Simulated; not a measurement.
# Te4Au2Br2, PBE: a self-consistent calculation at fixed positions

Program: an electronic-structure code (development build), plane waves with its own PAW datasets. The cell is a known structure type with other elements put in, at an estimated volume. It was generated, and needn't be a real material.

## Input

Lengths are in Å, energies in eV and positions fractional. Keys for the starting density, mixing and convergence are left out.

```yaml
crystal:
  lattice:
    - [4.10673, 0.0, 0.0]
    - [2.053365, -6.061513, 0.0]
    - [0.0, 0.0, -8.962275]
  atoms:
    - { symbol: Te, position: [0.61077, 0.77846, 0.94839] }
    - { symbol: Te, position: [0.38923, 0.22154, 0.44839] }
    - { symbol: Te, position: [0.38923, 0.22154, 0.05161] }
    - { symbol: Te, position: [0.61077, 0.77846, 0.55161] }
    - { symbol: Au, position: [0.08659, 0.82682, 0.75] }
    - { symbol: Au, position: [0.91341, 0.17318, 0.25] }
    - { symbol: Br, position: [0.8391, 0.3218, 0.75] }
    - { symbol: Br, position: [0.1609, 0.6782, 0.25] }
kpoints:
  mp_grid: { grid: [5, 3, 2], shift: [0.5, 0.0, 0.5] }
magnetization:
  spin_polarized: false
scf:
  occupations: { method: fermi_dirac }
  lower_state_search: "off"
hamiltonian:
  pseudopotentials: { kind: paw }
  xc: pbe
basis:
  ecutwfc: 420
```

## Result

- Free energy: -59786.2796 eV per cell, -7473.2850 eV per atom (its zero depends on the PAW datasets)
- Energy extrapolated to zero smearing: -59786.2660 eV per cell
- Valence electrons: 116
- k-points at the start of the run: 8
- Spin: not polarised

Electrons near each atom are the smooth valence density's integral over a sphere (radii in Å: Te 1.40, Au 1.40, Br 1.40). The spheres may overlap, only waves up to 11 Å⁻¹ are summed, and the values aren't ionic charges.

| Atom | Electrons |
|---|---|
| Te 1 | 14.00 |
| Te 2 | 14.00 |
| Te 3 | 14.00 |
| Te 4 | 14.00 |
| Au 5 | 17.86 |
| Au 6 | 17.86 |
| Br 7 | 6.02 |
| Br 8 | 6.02 |

Long-wave Fourier components of the smooth valence density, as the integral over the cell of the density times exp(-iG·r), in electrons:

| h k l | d, Å | Re | Im |
|---|---|---|---|
| 0 1 0 | 6.061 | 20.2 | 0.00 |
| 0 1 1 | 5.021 | -34.6 | 0.00 |
| 0 1 -1 | 5.021 | 34.6 | 0.00 |
| 0 0 2 | 4.481 | -1.02 | 0.00 |
| 1 0 0 | 3.890 | -6.09 | 0.00 |
| 1 1 0 | 3.890 | -6.10 | 0.00 |
| 0 1 2 | 3.603 | -3.02 | 0.00 |
| 0 1 -2 | 3.603 | -3.02 | 0.00 |
| 1 0 1 | 3.568 | -1.15 | 0.00 |
| 1 0 -1 | 3.568 | 1.15 | 0.00 |
| 1 1 1 | 3.568 | 1.15 | 0.00 |
| 1 1 -1 | 3.568 | -1.15 | 0.00 |
| 0 2 0 | 3.031 | -52.4 | 0.00 |
| 1 0 2 | 2.937 | -44.9 | 0.00 |

This state isn't known to be the ground state.
